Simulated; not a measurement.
# Mg6Ce2, r2SCAN: a self-consistent calculation at fixed positions

Program: an electronic-structure code (development build), plane waves with its own PAW datasets. The cell is strained, with displaced atoms. It was generated, and needn't be a real material.

## Input

Lengths are in Å, energies in eV and positions fractional. Keys for the starting density, mixing and convergence are left out.

```yaml
crystal:
  lattice:
    - [-3.814687, -0.010301, 3.803466]
    - [3.769069, -0.002629, 3.757848]
    - [0.007672, 7.558978, -0.01293]
  atoms:
    - { symbol: Mg, position: [0.990132, 0.492779, 0.250522] }
    - { symbol: Mg, position: [0.49321, 0.993433, 0.758824] }
    - { symbol: Mg, position: [0.995642, 0.481889, 0.75178] }
    - { symbol: Mg, position: [0.46663, 0.999831, 0.25327] }
    - { symbol: Mg, position: [0.009912, 0.016149, 0.491957] }
    - { symbol: Mg, position: [0.515248, 0.507854, 0.006733] }
    - { symbol: Ce, position: [0.022199, 0.017279, 0.990362] }
    - { symbol: Ce, position: [0.487588, 0.503857, 0.482018] }
kpoints:
  mp_grid: { grid: [4, 4, 3], shift: [0.5, 0.0, 0.0] }
magnetization:
  spin_polarized: false
scf:
  occupations: { method: fermi_dirac, width: 0.0109 }
  lower_state_search: standard
hamiltonian:
  pseudopotentials: { kind: paw }
  xc: r2scan
basis:
  ecutwfc: 500
```

## Result

- Free energy: -24737.3523 eV per cell, -3092.1690 eV per atom (its zero depends on the PAW datasets)
- Energy extrapolated to zero smearing: -24737.3488 eV per cell
- Valence electrons: 84
- k-points at the start of the run: 24
- Spin: not polarised

Electrons near each atom are the smooth valence density's integral over a sphere (radii in Å: Mg 1.40, Ce 1.40). The spheres may overlap, only waves up to 11 Å⁻¹ are summed, and the values aren't ionic charges.

| Atom | Electrons |
|---|---|
| Mg 1 | 8.90 |
| Mg 2 | 8.87 |
| Mg 3 | 8.88 |
| Mg 4 | 8.91 |
| Mg 5 | 8.78 |
| Mg 6 | 8.79 |
| Ce 7 | 9.31 |
| Ce 8 | 9.30 |

Long-wave Fourier components of the smooth valence density, as its integral over the cell times exp(-iG·r), in electrons:

| h k l | d, Å | Re | Im |
|---|---|---|---|
| 0 0 1 | 7.559 | 0.45 | -1.41 |
| 1 0 0 | 5.387 | 0.15 | -3.02 |
| 0 1 0 | 5.322 | -0.02 | -2.20 |
| 1 0 -1 | 4.395 | -1.10 | -0.21 |
| 1 0 1 | 4.379 | -3.28 | 1.91 |
| 0 1 -1 | 4.354 | -2.04 | -0.96 |
| 0 1 1 | 4.350 | -1.50 | 1.50 |
| 1 -1 0 | 3.792 | -2.99 | -0.69 |
| 1 1 0 | 3.780 | -3.24 | -7.83 |
| 0 0 2 | 3.780 | -3.39 | 3.71 |
| 1 -1 -1 | 3.392 | 1.96 | -0.22 |
| 1 -1 1 | 3.386 | -2.51 | -2.41 |
| 1 1 -1 | 3.386 | 0.26 | -0.43 |
| 1 1 1 | 3.377 | -1.10 | -2.56 |

This state isn't known to be the ground state.
